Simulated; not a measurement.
# PtTb2Si4Ga6, PBE: a self-consistent calculation at fixed positions

Program: an electronic-structure code (development build), plane waves with its own PAW datasets. The cell is a known structure type with other elements put in, then strained and with its atoms displaced. It was generated, and needn't be a real material.

## Input

Lengths are in Å, energies in eV and positions fractional. Keys for the starting density, mixing and convergence are left out.

```yaml
crystal:
  lattice:
    - [4.228594, 0.049168, 0.092898]
    - [-2.071716, 3.709842, -0.04881]
    - [-1.720038, 1.209071, 17.53934]
  atoms:
    - { symbol: Pt, position: [0.990533, 0.996218, 0.002922] }
    - { symbol: Tb, position: [0.43001, 0.564876, 0.301907] }
    - { symbol: Tb, position: [0.52353, 0.418626, 0.697676] }
    - { symbol: Si, position: [0.133606, 0.875928, 0.403756] }
    - { symbol: Si, position: [0.860581, 0.135119, 0.595543] }
    - { symbol: Ga, position: [0.653087, 0.293861, 0.048167] }
    - { symbol: Ga, position: [0.321173, 0.702937, 0.951842] }
    - { symbol: Ga, position: [0.806599, 0.170494, 0.444889] }
    - { symbol: Ga, position: [0.189769, 0.806277, 0.551688] }
    - { symbol: Si, position: [0.773142, 0.269452, 0.205007] }
    - { symbol: Si, position: [0.310479, 0.736563, 0.802722] }
    - { symbol: Ga, position: [0.062737, 0.959937, 0.151531] }
    - { symbol: Ga, position: [0.954313, 0.048984, 0.849672] }
kpoints:
  mp_grid: { grid: [5, 5, 1], shift: [0.5, 0.0, 0.0] }
magnetization:
  spin_polarized: false
scf:
  occupations: { method: fermi_dirac }
  lower_state_search: "off"
hamiltonian:
  pseudopotentials: { kind: paw }
  xc: pbe
basis:
  ecutwfc: 420
```

## Result

- Free energy: -57646.2696 eV per cell, -4434.3284 eV per atom (its zero depends on the PAW datasets)
- Energy extrapolated to zero smearing: -57645.3879 eV per cell
- Valence electrons: 150
- k-points at the start of the run: 13
- Spin: not polarised

Electrons near each atom are the smooth valence density's integral over a sphere (radii in Å: Pt 1.40, Tb 1.40, Si 1.40, Ga 1.40). The spheres may overlap, only waves up to 11 Å⁻¹ are summed, and the values aren't ionic charges.

| Atom | Electrons |
|---|---|
| Pt 1 | 17.20 |
| Tb 2 | 16.84 |
| Tb 3 | 16.84 |
| Si 4 | 3.36 |
| Si 5 | 3.34 |
| Ga 6 | 12.05 |
| Ga 7 | 12.05 |
| Ga 8 | 12.02 |
| Ga 9 | 12.00 |
| Si 10 | 3.28 |
| Si 11 | 3.35 |
| Ga 12 | 11.98 |
| Ga 13 | 11.98 |

Long-wave Fourier components of the smooth valence density, as its integral over the cell times exp(-iG·r), in electrons:

| h k l | d, Å | Re | Im |
|---|---|---|---|
| 0 0 1 | 17.574 | 16.9 | -0.73 |
| 0 0 2 | 8.787 | 17.4 | 0.06 |
| 0 0 3 | 5.858 | 19.2 | -0.55 |
| 0 0 4 | 4.394 | 15.2 | -0.72 |
| 0 1 0 | 3.725 | 12.9 | -1.02 |
| 1 0 0 | 3.715 | 5.44 | -4.63 |
| 0 1 1 | 3.696 | 18.5 | -0.49 |
| 1 0 -1 | 3.659 | 13.0 | 2.04 |
| 1 -1 0 | 3.626 | 16.9 | 2.57 |
| 1 -1 -1 | 3.623 | 10.0 | -2.96 |
| 1 0 1 | 3.610 | 13.6 | -1.03 |
| 0 1 -1 | 3.594 | 14.1 | 0.23 |
| 0 1 2 | 3.517 | 22.1 | 2.14 |
| 0 0 5 | 3.515 | -3.52 | -1.55 |

This state isn't known to be the ground state.
